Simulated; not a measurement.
# Zn4Fe4Sb4, a composed functional: a self-consistent calculation at fixed positions

Program: an electronic-structure code (development build), plane waves with its own PAW datasets. The cell is strained, with displaced atoms. It was generated, and needn't be a real material.

## Input

Lengths are in Å, energies in eV and positions fractional. Keys for the starting density, mixing and convergence are left out.

```yaml
crystal:
  lattice:
    - [-2.719708, 0.00076, 2.858014]
    - [2.72096, -5.408655, 2.857745]
    - [2.91697, 5.606186, 3.056797]
  atoms:
    - { symbol: Zn, position: [0.985194, 0.385212, 0.123428] }
    - { symbol: Zn, position: [0.006676, 0.875988, 0.617213] }
    - { symbol: Zn, position: [0.489363, 0.38188, 0.623227] }
    - { symbol: Zn, position: [0.495674, 0.894282, 0.13085] }
    - { symbol: Fe, position: [0.011843, 0.11391, 0.370217] }
    - { symbol: Fe, position: [0.013424, 0.634233, 0.872748] }
    - { symbol: Fe, position: [0.508404, 0.110826, 0.862198] }
    - { symbol: Fe, position: [0.471572, 0.624721, 0.386885] }
    - { symbol: Sb, position: [0.999783, 0.983103, 0.003974] }
    - { symbol: Sb, position: [0.011588, 0.505412, 0.506875] }
    - { symbol: Sb, position: [0.483858, 0.019893, 0.512326] }
    - { symbol: Sb, position: [0.509587, 0.50623, 0.000292] }
kpoints:
  mp_grid: { grid: [5, 3, 3], shift: [0.5, 0.0, 0.0] }
magnetization:
  spin_polarized: false
scf:
  occupations: { method: fermi_dirac }
  lower_state_search: "off"
hamiltonian:
  pseudopotentials: { kind: paw }
  xc: { exchange: r2scan, correlation: pbe }
basis:
  ecutwfc: 500
```

## Result

- Free energy: -57223.3104 eV per cell, -4768.6092 eV per atom (its zero depends on the PAW datasets)
- Energy extrapolated to zero smearing: -57223.1478 eV per cell
- Valence electrons: 172
- k-points at the start of the run: 23
- Spin: not polarised

Electrons near each atom are the smooth valence density's integral over a sphere (radii in Å: Zn 1.40, Fe 1.40, Sb 1.40). The spheres may overlap, only waves up to 11 Å⁻¹ are summed, and the values aren't ionic charges.

| Atom | Electrons |
|---|---|
| Zn 1 | 11.77 |
| Zn 2 | 11.97 |
| Zn 3 | 12.02 |
| Zn 4 | 12.01 |
| Fe 5 | 16.25 |
| Fe 6 | 16.37 |
| Fe 7 | 16.14 |
| Fe 8 | 16.20 |
| Sb 9 | 13.95 |
| Sb 10 | 13.93 |
| Sb 11 | 13.95 |
| Sb 12 | 13.79 |

Long-wave Fourier components of the smooth valence density, as its integral over the cell times exp(-iG·r), in electrons:

| h k l | d, Å | Re | Im |
|---|---|---|---|
| 0 0 1 | 6.712 | -2.09 | 2.02 |
| 0 1 0 | 6.402 | 2.16 | 2.82 |
| 0 1 -1 | 5.502 | 1.71 | 2.80 |
| 0 1 1 | 4.077 | -0.10 | 1.52 |
| 1 0 0 | 3.941 | 0.19 | -5.38 |
| 1 0 1 | 3.458 | 0.71 | 3.43 |
| 1 1 0 | 3.416 | 2.14 | 4.18 |
| 0 1 -2 | 3.409 | -1.31 | 2.70 |
| 0 0 2 | 3.356 | 38.0 | 10.2 |
| 1 0 -1 | 3.341 | 2.03 | 7.48 |
| 1 -1 0 | 3.299 | -3.00 | -2.99 |
| 0 2 -1 | 3.285 | -0.73 | 6.35 |
| 1 1 -1 | 3.206 | 36.0 | 12.7 |
| 1 -1 1 | 3.202 | 32.5 | -13.9 |

This state isn't known to be the ground state.
